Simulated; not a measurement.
# S3La, r2SCAN: a self-consistent calculation at fixed positions

Program: an electronic-structure code (development build), plane waves with its own PAW datasets. The cell is a known structure type with other elements put in, then strained and with its atoms displaced. It was generated, and needn't be a real material.

## Input

Lengths are in Å, energies in eV and positions fractional. Keys for the starting density, mixing and convergence are left out.

```yaml
crystal:
  lattice:
    - [-0.003457, 4.462721, -0.027221]
    - [4.258843, -0.003457, 0.179405]
    - [1.971184, 2.253379, -3.671093]
  atoms:
    - { symbol: S, position: [0.257647, 0.757942, 0.466951] }
    - { symbol: S, position: [0.767429, 0.216748, 0.512932] }
    - { symbol: La, position: [0.005928, 0.008428, 0.976952] }
    - { symbol: S, position: [0.557456, 0.504758, 0.967476] }
kpoints:
  mp_grid: { grid: [5, 5, 5], shift: [0.0, 0.0, 0.5] }
magnetization:
  spin_polarized: false
scf:
  occupations: { method: fermi_dirac, width: 0.033 }
  lower_state_search: "off"
hamiltonian:
  pseudopotentials: { kind: paw }
  xc: r2scan
basis:
  ecutwfc: 500
```

## Result

- Free energy: -8984.8248 eV per cell, -2246.2062 eV per atom (its zero depends on the PAW datasets)
- Energy extrapolated to zero smearing: -8984.8185 eV per cell
- Valence electrons: 29
- k-points at the start of the run: 63
- Spin: not polarised

Electrons near each atom are the smooth valence density's integral over a sphere (radii in Å: S 1.32, La 1.40). The spheres may overlap, only waves up to 11 Å⁻¹ are summed, and the values aren't ionic charges.

| Atom | Electrons |
|---|---|
| S 1 | 5.38 |
| S 2 | 5.39 |
| La 3 | 8.34 |
| S 4 | 5.19 |

Long-wave Fourier components of the smooth valence density, as its integral over the cell times exp(-iG·r), in electrons:

| h k l | d, Å | Re | Im |
|---|---|---|---|
| 1 0 1 | 3.853 | 0.85 | 1.22 |
| 0 1 0 | 3.833 | 3.07 | -0.15 |
| 1 0 0 | 3.811 | 2.52 | 1.02 |
| 0 0 1 | 3.737 | 1.85 | 1.06 |
| 0 1 1 | 3.567 | 1.98 | -0.09 |
| 1 -1 0 | 3.078 | 1.31 | 0.08 |
| 1 1 1 | 3.075 | 1.29 | -0.62 |
| 1 -1 1 | 2.461 | 7.48 | -0.10 |
| 1 1 0 | 2.438 | 7.52 | -0.85 |
| 1 1 2 | 2.316 | 6.44 | 0.81 |
| 1 -1 -1 | 2.299 | 6.26 | -1.65 |
| 0 1 -1 | 2.232 | 0.04 | -0.11 |
| 2 0 1 | 2.231 | 5.33 | -0.64 |
| 1 0 2 | 2.187 | 1.37 | 0.51 |

This state isn't known to be the ground state.
